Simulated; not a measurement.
# Si2Os2Ho, PBE: a self-consistent calculation at fixed positions

Program: an electronic-structure code (development build), plane waves with its own PAW datasets. The cell is strained, with displaced atoms. It was generated, and needn't be a real material.

## Input

Lengths are in Å, energies in eV and positions fractional. Keys for the starting density, mixing and convergence are left out.

```yaml
crystal:
  lattice:
    - [0.099356, 4.191172, -0.034285]
    - [4.14114, 0.099356, 0.074386]
    - [2.03308, 2.185441, -4.71702]
  atoms:
    - { symbol: Si, position: [0.350137, 0.353556, 0.250121] }
    - { symbol: Si, position: [0.58578, 0.676912, 0.715871] }
    - { symbol: Os, position: [0.650628, 0.237885, 0.559971], spin: 2.0 }
    - { symbol: Os, position: [0.283143, 0.732551, 0.510886], spin: 2.0 }
    - { symbol: Ho, position: [0.969282, 0.990174, 0.021674], spin: 4.0 }
kpoints:
  mp_grid: { grid: [5, 5, 4], shift: [0.0, 0.5, 0.0] }
magnetization:
  spin_polarized: true
scf:
  occupations: { method: fermi_dirac }
hamiltonian:
  pseudopotentials: { kind: paw }
  xc: pbe
basis:
  ecutwfc: 420
```

## Result

- Free energy: -35359.9294 eV per cell, -7071.9859 eV per atom (its zero depends on the PAW datasets)
- Energy extrapolated to zero smearing: -35359.8629 eV per cell
- Valence electrons: 61
- k-points at the start of the run: 51
- Spin: collinear
- Total spin moment of the cell: about 3.7 μB

Electrons near each atom are the smooth valence density's integral over a sphere (radii in Å: Si 1.40, Os 1.40, Ho 1.40). The spheres may overlap, only waves up to 11 Å⁻¹ are summed, and the values aren't ionic charges. The spin moments are the program's own, from other spheres that don't overlap.

| Atom | Electrons | Spin moment, μB |
|---|---|---|
| Si 1 | 3.82 | 0.00 |
| Si 2 | 5.25 | 0.00 |
| Os 3 | 15.41 | 0.01 |
| Os 4 | 15.49 | 0.01 |
| Ho 5 | 18.93 | 3.65 |

Long-wave Fourier components of the smooth valence density, as its integral over the cell times exp(-iG·r), in electrons:

| h k l | d, Å | Re | Im |
|---|---|---|---|
| 0 0 1 | 4.734 | -7.96 | 3.19 |
| 1 0 1 | 3.855 | 19.4 | 0.09 |
| 0 1 0 | 3.842 | 13.3 | 1.16 |
| 1 0 0 | 3.804 | 3.64 | 0.57 |
| 0 1 1 | 3.739 | 16.3 | -1.69 |
| 1 1 1 | 3.016 | -2.15 | 0.74 |
| 1 -1 0 | 2.874 | -0.99 | 0.53 |
| 1 1 0 | 2.560 | 24.6 | 7.05 |
| 0 1 -1 | 2.555 | 10.9 | 1.46 |
| 1 0 2 | 2.542 | 11.2 | -0.08 |
| 1 1 2 | 2.527 | 26.3 | -2.37 |
| 1 -1 1 | 2.499 | 25.2 | -1.79 |
| 1 0 -1 | 2.499 | 19.1 | 7.21 |
| 0 1 2 | 2.465 | 7.75 | -0.75 |

This state isn't known to be the ground state. An open f shell has many self-consistent states, and a run often ends in a higher one.
